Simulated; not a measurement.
# N2Bi2Ca6, a composed functional: a self-consistent calculation at fixed positions

Program: an electronic-structure code (development build), plane waves with its own PAW datasets. The cell is disordered. It was generated, and needn't be a real material.

## Input

Lengths are in Å, energies in eV and positions fractional. Keys for the starting density, mixing and convergence are left out.

```yaml
crystal:
  lattice:
    - [5.350756, -0.768068, 0.224497]
    - [-1.509366, 6.965079, -0.849353]
    - [-0.484873, -1.225922, 6.685033]
  atoms:
    - { symbol: "N", position: [0.597071, 0.416874, 0.921036] }
    - { symbol: "N", position: [0.599733, 0.991563, 0.145725] }
    - { symbol: Bi, position: [0.934848, 0.925529, 0.477248] }
    - { symbol: Bi, position: [0.269935, 0.13593, 0.212122] }
    - { symbol: Ca, position: [0.141274, 0.70733, 0.976075] }
    - { symbol: Ca, position: [0.454949, 0.579941, 0.253342] }
    - { symbol: Ca, position: [0.431198, 0.91832, 0.652002] }
    - { symbol: Ca, position: [0.265969, 0.363449, 0.643063] }
    - { symbol: Ca, position: [0.903041, 0.242217, 0.979531] }
    - { symbol: Ca, position: [0.839447, 0.516616, 0.539539] }
kpoints:
  mp_grid: { grid: [4, 3, 3], shift: [0.0, 0.0, 0.5] }
magnetization:
  spin_polarized: false
scf:
  occupations: { method: fermi_dirac }
  lower_state_search: "off"
hamiltonian:
  pseudopotentials: { kind: paw }
  xc: { exchange: { rpbe: 0.59, rpw86: 0.41 }, correlation: pbe }
total_charge: -2
basis:
  ecutwfc: 420
```

## Result

- Free energy: -36595.0525 eV per cell, -3659.5053 eV per atom (its zero depends on the PAW datasets)
- Energy extrapolated to zero smearing: -36594.9506 eV per cell
- Valence electrons: 102
- k-points at the start of the run: 19
- Spin: not polarised

Electrons near each atom are the smooth valence density's integral over a sphere (radii in Å: N 1.02, Bi 1.40, Ca 1.40). The spheres may overlap, only waves up to 11 Å⁻¹ are summed, and the values aren't ionic charges.

| Atom | Electrons |
|---|---|
| N 1 | 4.58 |
| N 2 | 4.58 |
| Bi 3 | 13.25 |
| Bi 4 | 13.17 |
| Ca 5 | 8.71 |
| Ca 6 | 8.75 |
| Ca 7 | 8.66 |
| Ca 8 | 8.82 |
| Ca 9 | 8.68 |
| Ca 10 | 8.69 |

Long-wave Fourier components of the smooth valence density, as its integral over the cell times exp(-iG·r), in electrons:

| h k l | d, Å | Re | Im |
|---|---|---|---|
| 0 0 1 | 6.508 | -4.50 | -6.22 |
| 0 1 0 | 6.420 | 4.39 | -3.49 |
| 0 1 -1 | 5.447 | -2.32 | -0.79 |
| 1 0 0 | 5.035 | 2.11 | -9.98 |
| 1 -1 0 | 4.935 | 7.28 | -3.35 |
| 1 0 -1 | 4.218 | -0.37 | -8.24 |
| 1 -1 1 | 4.176 | -17.2 | -10.0 |
| 0 1 1 | 4.015 | -4.81 | -15.4 |
| 1 0 1 | 3.783 | -7.57 | 0.48 |
| 1 -1 -1 | 3.727 | -14.0 | 15.2 |
| 1 1 0 | 3.403 | 0.72 | -2.74 |
| 1 1 -1 | 3.353 | 11.2 | -0.87 |
| 0 1 -2 | 3.327 | 1.67 | 11.8 |
| 1 -2 0 | 3.311 | -2.71 | 9.72 |

This state isn't known to be the ground state.
